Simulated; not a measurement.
# V2Br6Rb2, PBE +U: a self-consistent calculation at fixed positions

Program: an electronic-structure code (development build), plane waves with its own PAW datasets. The cell is a known structure type with other elements put in, at an estimated volume. It was generated, and needn't be a real material.

## Input

Lengths are in Å, energies in eV and positions fractional. Keys for the starting density, mixing and convergence are left out.

```yaml
crystal:
  lattice:
    - [5.4032938, 0.0, 0.0]
    - [0.0, 5.4032938, 0.0]
    - [0.0, 0.0, 10.80658759]
  atoms:
    - { symbol: V, position: [0.0, 0.0, 0.0], spin: 3.0 }
    - { symbol: V, position: [0.0, 0.0, 0.5], spin: -3.0 }
    - { symbol: Br, position: [0.5, 0.0, 0.0] }
    - { symbol: Br, position: [0.5, 0.0, 0.5] }
    - { symbol: Br, position: [0.0, 0.5, 0.0] }
    - { symbol: Br, position: [0.0, 0.5, 0.5] }
    - { symbol: Br, position: [0.0, 0.0, 0.25] }
    - { symbol: Br, position: [0.0, 0.0, 0.75] }
    - { symbol: Rb, position: [0.5, 0.5, 0.25] }
    - { symbol: Rb, position: [0.5, 0.5, 0.75] }
kpoints:
  mp_grid: { grid: [4, 4, 2], shift: [0.0, 0.0, 0.5] }
magnetization:
  spin_polarized: true
scf:
  occupations: { method: fermi_dirac, width: 0.0289 }
hamiltonian:
  pseudopotentials: { kind: paw }
  xc: pbe
  hubbard:
    projectors: all-electron-ortho-atomic
    sites: [{ species: V, l: d, u_eff: 5.53 }]
basis:
  ecutwfc: 420
```

## Result

- Free energy: -29066.9389 eV per cell, -2906.6939 eV per atom (its zero depends on the PAW datasets)
- Energy extrapolated to zero smearing: -29066.9389 eV per cell
- Valence electrons: 86
- k-points at the start of the run: 6
- Spin: collinear
- Total spin moment of the cell: about 0.0 μB

Electrons near each atom are the smooth valence density's integral over a sphere (radii in Å: V 1.40, Br 1.40, Rb 1.40). The spheres may overlap, only waves up to 11 Å⁻¹ are summed, and the values aren't ionic charges. The spin moments are the program's own, from other spheres that don't overlap.

| Atom | Electrons | Spin moment, μB |
|---|---|---|
| V 1 | 11.64 | 2.65 |
| V 2 | 11.64 | -2.65 |
| Br 3 | 6.14 | -0.01 |
| Br 4 | 6.14 | 0.01 |
| Br 5 | 6.14 | -0.01 |
| Br 6 | 6.14 | 0.01 |
| Br 7 | 6.14 | 0.00 |
| Br 8 | 6.14 | 0.00 |
| Rb 9 | 7.43 | 0.00 |
| Rb 10 | 7.43 | 0.00 |

Long-wave Fourier components of the smooth valence density, as its integral over the cell times exp(-iG·r), in electrons:

| h k l | d, Å | Re | Im |
|---|---|---|---|
| 0 1 0 | 5.403 | 19.1 | 0.00 |
| 1 0 0 | 5.403 | 19.1 | 0.00 |
| 0 0 2 | 5.403 | 19.1 | 0.00 |
| 1 1 0 | 3.821 | 21.4 | 0.00 |
| 1 -1 0 | 3.821 | 21.4 | 0.00 |
| 0 1 2 | 3.821 | 21.4 | 0.00 |
| 0 1 -2 | 3.821 | 21.4 | 0.00 |
| 1 0 2 | 3.821 | 21.4 | 0.00 |
| 1 0 -2 | 3.821 | 21.4 | 0.00 |
| 1 1 2 | 3.120 | -10.3 | 0.00 |
| 1 1 -2 | 3.120 | -10.3 | 0.00 |
| 1 -1 2 | 3.120 | -10.3 | 0.00 |
| 1 -1 -2 | 3.120 | -10.3 | 0.00 |
| 0 2 0 | 2.702 | 36.3 | 0.00 |

This state isn't known to be the ground state.
